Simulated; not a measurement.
# N4P3, a composed functional: a self-consistent calculation at fixed positions

Program: an electronic-structure code (development build), plane waves with its own PAW datasets. The cell is a crystal's, with a point defect. It was generated, and needn't be a real material.

## Input

Lengths are in Å, energies in eV and positions fractional. Keys for the starting density, mixing and convergence are left out.

```yaml
crystal:
  lattice:
    - [0.007475, 2.590648, -0.024693]
    - [-0.014821, -0.041582, 4.345946]
    - [6.351625, 1.334527, -2.206997]
  atoms:
    - { symbol: "N", position: [0.110026, 0.964024, 0.789374] }
    - { symbol: "N", position: [0.900459, 0.181785, 0.217715] }
    - { symbol: "N", position: [0.490056, 0.502822, 0.98581] }
    - { symbol: P, position: [0.69483, 0.789661, 0.643396] }
    - { symbol: P, position: [0.32356, 0.142168, 0.365405] }
    - { symbol: P, position: [0.010825, 0.313307, 0.997562] }
    - { symbol: "N", position: [0.208786, 0.489318, 0.544454] }
kpoints:
  mp_grid: { grid: [5, 3, 2], shift: [0, 0, 0] }
magnetization:
  spin_polarized: false
scf:
  occupations: { method: fermi_dirac }
hamiltonian:
  pseudopotentials: { kind: paw }
  xc: { exchange: pbe, correlation: pbe, exx: { coeff: 0.423 } }
basis:
  ecutwfc: 420
```

## Result

The hybrid ran on the mesh above. Its free energy and density were then corrected to a 7×5×3 mesh, by adding the change that a PBE run showed between the two meshes.

- Free energy: -3805.0090 eV per cell, -543.5727 eV per atom (its zero depends on the PAW datasets)
- Valence electrons: 35
- k-points at the start of the run: 16
- Spin: not polarised

Electrons near each atom are the smooth valence density's integral over a sphere (radii in Å: N 1.02, P 1.39). The spheres may overlap, only waves up to 11 Å⁻¹ are summed, and the values aren't ionic charges.

| Atom | Electrons |
|---|---|
| N 1 | 5.59 |
| N 2 | 5.49 |
| N 3 | 5.54 |
| P 4 | 6.89 |
| P 5 | 6.84 |
| P 6 | 7.89 |
| N 7 | 5.45 |

Long-wave Fourier components of the smooth valence density, as its integral over the cell times exp(-iG·r), in electrons:

| h k l | d, Å | Re | Im |
|---|---|---|---|
| 0 0 1 | 6.340 | 1.01 | 1.79 |
| 0 1 -1 | 4.119 | 6.40 | -2.74 |
| 0 1 0 | 4.102 | -1.16 | -4.80 |
| 0 0 2 | 3.170 | 1.44 | -0.80 |
| 0 1 -2 | 3.040 | -12.5 | -2.37 |
| 0 1 1 | 3.020 | -6.55 | -1.73 |
| 1 0 1 | 2.541 | 1.77 | 2.41 |
| 1 0 0 | 2.535 | 2.69 | -3.43 |
| 1 -1 1 | 2.244 | 5.75 | 0.89 |
| 1 0 2 | 2.214 | -3.67 | -3.06 |
| 1 1 0 | 2.207 | 4.76 | -0.49 |
| 1 0 -1 | 2.203 | -4.19 | 2.10 |
| 0 1 -3 | 2.197 | -4.90 | 4.24 |
| 0 1 2 | 2.184 | -8.17 | 2.89 |

This state isn't known to be the ground state.
